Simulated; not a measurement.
# Rh3Ce, PBE: a self-consistent calculation at fixed positions

Program: an electronic-structure code (development build), plane waves with its own PAW datasets. The cell matches entry 1524497 of the Crystallography Open Database, at 1.027 times its volume per atom.

## Input

Lengths are in Å, energies in eV and positions fractional. Keys for the starting density, mixing and convergence are left out.

```yaml
crystal:
  lattice:
    - [4.058221, 0.0, 0.0]
    - [0.0, 4.058221, 0.0]
    - [0.0, 0.0, 4.058221]
  atoms:
    - { symbol: Rh, position: [0.0, 0.5, 0.5] }
    - { symbol: Rh, position: [0.5, 0.0, 0.5] }
    - { symbol: Rh, position: [0.5, 0.5, 0.0] }
    - { symbol: Ce, position: [0.0, 0.0, 0.0] }
kpoints:
  mp_grid: { grid: [5, 5, 5], shift: [0.0, 0.0, 0.0] }
magnetization:
  spin_polarized: false
scf:
  occupations: { method: fermi_dirac }
  lower_state_search: "off"
hamiltonian:
  pseudopotentials: { kind: paw }
  xc: pbe
basis:
  ecutwfc: 420
```

## Result

- Free energy: -25786.7554 eV per cell, -6446.6888 eV per atom (its zero depends on the PAW datasets)
- Energy extrapolated to zero smearing: -25786.6868 eV per cell
- Valence electrons: 63
- k-points at the start of the run: 10
- Spin: not polarised

Electrons near each atom are the smooth valence density's integral over a sphere (radii in Å: Rh 1.40, Ce 1.40). The spheres may overlap, only waves up to 11 Å⁻¹ are summed, and the values aren't ionic charges.

| Atom | Electrons |
|---|---|
| Rh 1 | 16.29 |
| Rh 2 | 16.29 |
| Rh 3 | 16.29 |
| Ce 4 | 9.66 |

Long-wave Fourier components of the smooth valence density, as its integral over the cell times exp(-iG·r), in electrons:

| h k l | d, Å | Re | Im |
|---|---|---|---|
| 0 0 1 | 4.058 | -6.16 | 0.00 |
| 0 1 0 | 4.058 | -6.16 | 0.00 |
| 1 0 0 | 4.058 | -6.16 | 0.00 |
| 0 1 1 | 2.870 | -6.09 | 0.00 |
| 0 1 -1 | 2.870 | -6.09 | 0.00 |
| 1 0 1 | 2.870 | -6.09 | 0.00 |
| 1 0 -1 | 2.870 | -6.09 | 0.00 |
| 1 1 0 | 2.870 | -6.09 | 0.00 |
| 1 -1 0 | 2.870 | -6.09 | 0.00 |
| 1 1 1 | 2.343 | 27.4 | 0.00 |
| 1 1 -1 | 2.343 | 27.4 | 0.00 |
| 1 -1 1 | 2.343 | 27.4 | 0.00 |
| 1 -1 -1 | 2.343 | 27.4 | 0.00 |
| 0 0 2 | 2.029 | 22.0 | 0.00 |

This state isn't known to be the ground state.
